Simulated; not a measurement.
# Ca4C6Li2H2, PBE: a self-consistent calculation at fixed positions

Program: an electronic-structure code (development build), plane waves with its own PAW datasets. The cell is strained, with displaced atoms. It was generated, and needn't be a real material.

## Input

Lengths are in Å, energies in eV and positions fractional. Keys for the starting density, mixing and convergence are left out.

```yaml
crystal:
  lattice:
    - [6.665549, 0.052675, 0.020277]
    - [0.052675, 6.546287, -0.048919]
    - [0.011149, -0.026897, 3.634395]
  atoms:
    - { symbol: Ca, position: [0.181961, 0.682381, 0.49426] }
    - { symbol: Ca, position: [0.318364, 0.182112, 0.499904] }
    - { symbol: Ca, position: [0.821277, 0.32, 0.493876] }
    - { symbol: Ca, position: [0.68115, 0.818969, 0.502896] }
    - { symbol: C, position: [0.635627, 0.136016, 0.998785] }
    - { symbol: C, position: [0.864179, 0.636653, 0.995419] }
    - { symbol: C, position: [0.361441, 0.858222, 0.001069] }
    - { symbol: C, position: [0.133427, 0.362394, 0.003277] }
    - { symbol: C, position: [0.000409, 0.49923, 0.99706] }
    - { symbol: C, position: [0.501919, 0.997792, 0.007086] }
    - { symbol: Li, position: [0.997095, 0.00348, 0.998916] }
    - { symbol: Li, position: [0.503192, 0.499898, 0.002134] }
    - { symbol: H, position: [0.998935, 0.002423, 0.504267] }
    - { symbol: H, position: [0.501357, 0.500303, 0.500937] }
kpoints:
  mp_grid: { grid: [3, 3, 5], shift: [0.0, 0.5, 0.5] }
magnetization:
  spin_polarized: false
scf:
  occupations: { method: fermi_dirac }
  lower_state_search: "off"
hamiltonian:
  pseudopotentials: { kind: paw }
  xc: pbe
basis:
  ecutwfc: 420
```

## Result

- Free energy: -9217.1064 eV per cell, -658.3647 eV per atom (its zero depends on the PAW datasets)
- Energy extrapolated to zero smearing: -9217.1064 eV per cell
- Valence electrons: 72
- k-points at the start of the run: 23
- Spin: not polarised

Electrons near each atom are the smooth valence density's integral over a sphere (radii in Å: Ca 1.40, C 1.06, Li 1.40, H 0.66). The spheres may overlap, only waves up to 11 Å⁻¹ are summed, and the values aren't ionic charges.

| Atom | Electrons |
|---|---|
| Ca 1 | 8.67 |
| Ca 2 | 8.67 |
| Ca 3 | 8.67 |
| Ca 4 | 8.68 |
| C 5 | 4.29 |
| C 6 | 4.33 |
| C 7 | 4.22 |
| C 8 | 4.38 |
| C 9 | 5.07 |
| C 10 | 4.88 |
| Li 11 | 2.96 |
| Li 12 | 2.96 |
| H 13 | 0.68 |
| H 14 | 0.68 |

Long-wave Fourier components of the smooth valence density, as its integral over the cell times exp(-iG·r), in electrons:

| h k l | d, Å | Re | Im |
|---|---|---|---|
| 1 0 0 | 6.665 | 0.19 | 0.06 |
| 0 1 0 | 6.545 | -0.10 | 0.08 |
| 1 1 0 | 4.708 | -10.8 | -0.28 |
| 1 -1 0 | 4.633 | -10.7 | 0.32 |
| 0 0 1 | 3.634 | -6.40 | -0.41 |
| 2 0 0 | 3.332 | -6.90 | 0.02 |
| 0 2 0 | 3.273 | -7.21 | 0.11 |
| 1 0 1 | 3.199 | -0.20 | 0.12 |
| 0 1 -1 | 3.197 | 0.14 | -0.11 |
| 1 0 -1 | 3.182 | 0.24 | 0.14 |
| 0 1 1 | 3.157 | -0.23 | 0.14 |
| 2 1 0 | 2.989 | 8.00 | -0.44 |
| 1 2 0 | 2.956 | -8.06 | 0.50 |
| 2 -1 0 | 2.951 | -8.20 | 0.20 |

This state isn't known to be the ground state.
